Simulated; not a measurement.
# Ni2Si2, PBE: a self-consistent calculation at fixed positions

Program: an electronic-structure code (development build), plane waves with its own PAW datasets. The cell is a crystal's, with a point defect. It was generated, and needn't be a real material.

## Input

Lengths are in Å, energies in eV and positions fractional. Keys for the starting density, mixing and convergence are left out.

```yaml
crystal:
  lattice:
    - [0.013795, 3.945356, 0.045514]
    - [3.890149, 0.013795, -0.010273]
    - [1.964328, 1.924831, -4.81158]
  atoms:
    - { symbol: Ni, position: [0.754502, 0.200943, 0.512424] }
    - { symbol: Ni, position: [0.264346, 0.788777, 0.486389] }
    - { symbol: Si, position: [0.383499, 0.377643, 0.239877] }
    - { symbol: Si, position: [0.611353, 0.593658, 0.75831] }
kpoints:
  mp_grid: { grid: [5, 5, 4], shift: [0.0, 0.5, 0.5] }
magnetization:
  spin_polarized: false
scf:
  occupations: { method: fermi_dirac }
  lower_state_search: "off"
hamiltonian:
  pseudopotentials: { kind: paw }
  xc: pbe
basis:
  ecutwfc: 420
```

## Result

- Free energy: -12950.8365 eV per cell, -3237.7091 eV per atom (its zero depends on the PAW datasets)
- Energy extrapolated to zero smearing: -12950.7877 eV per cell
- Valence electrons: 44
- k-points at the start of the run: 50
- Spin: not polarised

Electrons near each atom are the smooth valence density's integral over a sphere (radii in Å: Ni 1.38, Si 1.40). The spheres may overlap, only waves up to 11 Å⁻¹ are summed, and the values aren't ionic charges.

| Atom | Electrons |
|---|---|
| Ni 1 | 17.85 |
| Ni 2 | 17.87 |
| Si 3 | 3.55 |
| Si 4 | 3.53 |

Long-wave Fourier components of the smooth valence density, as its integral over the cell times exp(-iG·r), in electrons:

| h k l | d, Å | Re | Im |
|---|---|---|---|
| 0 0 1 | 4.828 | -31.5 | -0.12 |
| 1 0 0 | 3.681 | -3.42 | 0.01 |
| 1 0 1 | 3.623 | -3.71 | 0.03 |
| 0 1 1 | 3.615 | -7.81 | -0.41 |
| 0 1 0 | 3.602 | 5.62 | 0.04 |
| 1 1 1 | 2.780 | -23.8 | 0.81 |
| 1 -1 0 | 2.760 | -23.5 | 2.18 |
| 1 0 -1 | 2.522 | 3.50 | -0.15 |
| 0 1 2 | 2.486 | 3.46 | 0.19 |
| 0 1 -1 | 2.474 | -7.96 | -0.18 |
| 1 0 2 | 2.466 | 3.91 | -0.14 |
| 1 1 0 | 2.422 | 23.1 | -0.62 |
| 1 -1 -1 | 2.417 | 23.7 | -2.26 |
| 0 0 2 | 2.414 | 22.9 | 0.17 |

This state isn't known to be the ground state.
